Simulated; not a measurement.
# Rh4Dy2, PBE: a self-consistent calculation at fixed positions

Program: an electronic-structure code (development build), plane waves with its own PAW datasets. The cell is a known structure type with other elements put in, then strained and with its atoms displaced. It was generated, and needn't be a real material.

## Input

Lengths are in Å, energies in eV and positions fractional. Keys for the starting density, mixing and convergence are left out.

```yaml
crystal:
  lattice:
    - [0.003027, 3.934273, 3.933566]
    - [3.935362, 0.001945, 3.934648]
    - [3.9373, 3.937293, 8.0e-06]
  atoms:
    - { symbol: Rh, position: [0.666318, 0.605459, 0.590638], spin: 1.0 }
    - { symbol: Rh, position: [0.073093, 0.6219, 0.67533], spin: 1.0 }
    - { symbol: Rh, position: [0.660665, 0.673327, 0.040367], spin: 1.0 }
    - { symbol: Rh, position: [0.6108, 0.087848, 0.640452], spin: 1.0 }
    - { symbol: Dy, position: [0.014063, 0.002656, 0.998342], spin: 5.0 }
    - { symbol: Dy, position: [0.228564, 0.249435, 0.323305], spin: 5.0 }
kpoints:
  mp_grid: { grid: [4, 4, 4], shift: [0.0, 0.0, 0.0] }
magnetization:
  spin_polarized: true
scf:
  occupations: { method: cold, width: 0.219 }
hamiltonian:
  pseudopotentials: { kind: paw }
  xc: pbe
basis:
  ecutwfc: 420
```

## Result

- Free energy: -46823.1681 eV per cell, -7803.8613 eV per atom (its zero depends on the PAW datasets)
- Energy extrapolated to zero smearing: -46823.1640 eV per cell
- Valence electrons: 108
- k-points at the start of the run: 36
- Spin: collinear
- Total spin moment of the cell: about 9.5 μB

Electrons near each atom are the smooth valence density's integral over a sphere (radii in Å: Rh 1.40, Dy 1.40). The spheres may overlap, only waves up to 11 Å⁻¹ are summed, and the values aren't ionic charges. The spin moments are the program's own, from other spheres that don't overlap.

| Atom | Electrons | Spin moment, μB |
|---|---|---|
| Rh 1 | 16.19 | 0.01 |
| Rh 2 | 16.50 | 0.00 |
| Rh 3 | 16.60 | 0.00 |
| Rh 4 | 16.37 | 0.01 |
| Dy 5 | 17.79 | 4.68 |
| Dy 6 | 17.80 | 4.68 |

Long-wave Fourier components of the smooth valence density, as its integral over the cell times exp(-iG·r), in electrons:

| h k l | d, Å | Re | Im |
|---|---|---|---|
| 1 1 1 | 4.545 | 3.32 | -7.47 |
| 0 0 1 | 4.545 | -4.57 | 12.9 |
| 0 1 0 | 4.542 | 0.43 | 6.88 |
| 1 0 0 | 4.540 | 5.40 | 9.22 |
| 0 1 1 | 3.935 | -2.56 | 7.27 |
| 1 0 1 | 3.935 | -3.93 | 2.95 |
| 1 1 0 | 3.934 | -16.6 | -3.17 |
| 1 1 2 | 2.784 | 21.5 | -19.0 |
| 1 2 1 | 2.783 | 23.8 | -14.0 |
| 0 1 -1 | 2.783 | 25.6 | 11.6 |
| 2 1 1 | 2.782 | 23.3 | -5.15 |
| 1 0 -1 | 2.782 | 24.9 | 3.66 |
| 1 -1 0 | 2.781 | 23.3 | -3.84 |
| 1 2 2 | 2.374 | 21.7 | -12.0 |

This state isn't known to be the ground state. An open f shell has many self-consistent states, and a run often ends in a higher one.
